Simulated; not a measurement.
# Au2Li4Sb2, PBE: a self-consistent calculation at fixed positions

Program: an electronic-structure code (development build), plane waves with its own PAW datasets. The cell is strained, with displaced atoms. It was generated, and needn't be a real material.

## Input

Lengths are in Å, energies in eV and positions fractional. Keys for the starting density, mixing and convergence are left out.

```yaml
crystal:
  lattice:
    - [-3.335005, -0.042634, 3.201565]
    - [3.356639, 0.079099, 3.223199]
    - [0.121734, 6.267503, 0.036465]
  atoms:
    - { symbol: Au, position: [0.023325, 0.49227, 0.749895] }
    - { symbol: Au, position: [0.566076, 0.018864, 0.265094] }
    - { symbol: Li, position: [0.041275, 0.032763, 0.486547] }
    - { symbol: Li, position: [0.45626, 0.502731, 0.040209] }
    - { symbol: Sb, position: [0.032622, 0.012549, 0.949429] }
    - { symbol: Sb, position: [0.460938, 0.541353, 0.534466] }
    - { symbol: Li, position: [0.028922, 0.522289, 0.240241] }
    - { symbol: Li, position: [0.4747, 0.016837, 0.747897] }
kpoints:
  mp_grid: { grid: [4, 4, 3], shift: [0.5, 0.0, 0.0] }
magnetization:
  spin_polarized: false
scf:
  occupations: { method: fermi_dirac }
  lower_state_search: "off"
hamiltonian:
  pseudopotentials: { kind: paw }
  xc: pbe
basis:
  ecutwfc: 420
```

## Result

- Free energy: -40089.0253 eV per cell, -5011.1282 eV per atom (its zero depends on the PAW datasets)
- Energy extrapolated to zero smearing: -40089.0163 eV per cell
- Valence electrons: 80
- k-points at the start of the run: 24
- Spin: not polarised

Electrons near each atom are the smooth valence density's integral over a sphere (radii in Å: Au 1.40, Li 1.40, Sb 1.40). The spheres may overlap, only waves up to 11 Å⁻¹ are summed, and the values aren't ionic charges.

| Atom | Electrons |
|---|---|
| Au 1 | 18.14 |
| Au 2 | 17.84 |
| Li 3 | 2.84 |
| Li 4 | 2.76 |
| Sb 5 | 13.31 |
| Sb 6 | 13.34 |
| Li 7 | 2.71 |
| Li 8 | 3.01 |

Long-wave Fourier components of the smooth valence density, as the integral over the cell of the density times exp(-iG·r), in electrons:

| h k l | d, Å | Re | Im |
|---|---|---|---|
| 0 0 1 | 6.264 | -1.92 | 6.04 |
| 0 1 0 | 4.648 | 0.31 | -0.85 |
| 1 0 0 | 4.619 | 1.20 | -3.26 |
| 0 1 1 | 3.795 | 13.6 | -24.9 |
| 1 0 -1 | 3.749 | 8.47 | -23.6 |
| 1 0 1 | 3.686 | 25.3 | 23.1 |
| 0 1 -1 | 3.673 | 14.9 | 18.9 |
| 1 -1 0 | 3.344 | -6.70 | 9.75 |
| 1 1 0 | 3.212 | -4.76 | 4.93 |
| 0 0 2 | 3.132 | -8.54 | 3.02 |
| 1 -1 -1 | 2.997 | 0.39 | -8.53 |
| 1 -1 1 | 2.905 | 2.79 | -1.43 |
| 1 1 1 | 2.872 | 6.45 | 0.74 |
| 1 1 -1 | 2.845 | -5.69 | -3.55 |

This state isn't known to be the ground state.
